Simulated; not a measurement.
# Cu2Bi2Ge2, PBE: a self-consistent calculation at fixed positions

Program: an electronic-structure code (development build), plane waves with its own PAW datasets. The cell is a known structure type with other elements put in, at an estimated volume. It was generated, and needn't be a real material.

## Input

Lengths are in Å, energies in eV and positions fractional. Keys for the starting density, mixing and convergence are left out.

```yaml
crystal:
  lattice:
    - [2.20242, 3.814699, 0.0]
    - [-2.20242, 3.814699, 0.0]
    - [0.0, 0.0, 7.358476]
  atoms:
    - { symbol: Cu, position: [0.3333, 0.3334, 0.7119] }
    - { symbol: Cu, position: [0.6666, 0.6667, 0.2119] }
    - { symbol: Bi, position: [0.0, 0.0, 0.0] }
    - { symbol: Bi, position: [0.0, 0.0, 0.5] }
    - { symbol: Ge, position: [0.3333, 0.3334, 0.2752] }
    - { symbol: Ge, position: [0.6666, 0.6667, 0.7752] }
kpoints:
  mp_grid: { grid: [5, 5, 3], shift: [0.0, 0.0, 0.0] }
magnetization:
  spin_polarized: false
scf:
  occupations: { method: fermi_dirac }
  lower_state_search: "off"
hamiltonian:
  pseudopotentials: { kind: paw }
  xc: pbe
basis:
  ecutwfc: 420
```

## Result

- Free energy: -46631.9761 eV per cell, -7771.9960 eV per atom (its zero depends on the PAW datasets)
- Energy extrapolated to zero smearing: -46631.9355 eV per cell
- Valence electrons: 96
- k-points at the start of the run: 24
- Spin: not polarised

Electrons near each atom are the smooth valence density's integral over a sphere (radii in Å: Cu 1.40, Bi 1.40, Ge 1.40). The spheres may overlap, only waves up to 11 Å⁻¹ are summed, and the values aren't ionic charges.

| Atom | Electrons |
|---|---|
| Cu 1 | 18.50 |
| Cu 2 | 18.50 |
| Bi 3 | 12.78 |
| Bi 4 | 12.78 |
| Ge 5 | 12.90 |
| Ge 6 | 12.90 |

Long-wave Fourier components of the smooth valence density, as its integral over the cell times exp(-iG·r), in electrons:

| h k l | d, Å | Re | Im |
|---|---|---|---|
| 0 1 0 | 3.815 | -7.30 | 0.01 |
| 1 0 0 | 3.815 | -7.30 | -0.01 |
| 1 1 0 | 3.815 | -7.29 | 0.00 |
| 0 0 2 | 3.679 | -29.4 | -7.85 |
| 0 1 1 | 3.387 | 8.16 | 9.10 |
| 0 1 -1 | 3.387 | -8.16 | 9.11 |
| 1 0 1 | 3.387 | 8.16 | 9.11 |
| 1 0 -1 | 3.387 | -8.16 | 9.10 |
| 1 1 1 | 3.387 | -8.16 | -9.11 |
| 1 1 -1 | 3.387 | 8.16 | -9.11 |
| 0 1 2 | 2.648 | 34.2 | 3.51 |
| 0 1 -2 | 2.648 | 34.2 | -3.52 |
| 1 0 2 | 2.648 | 34.2 | 3.52 |
| 1 0 -2 | 2.648 | 34.2 | -3.51 |

This state isn't known to be the ground state.
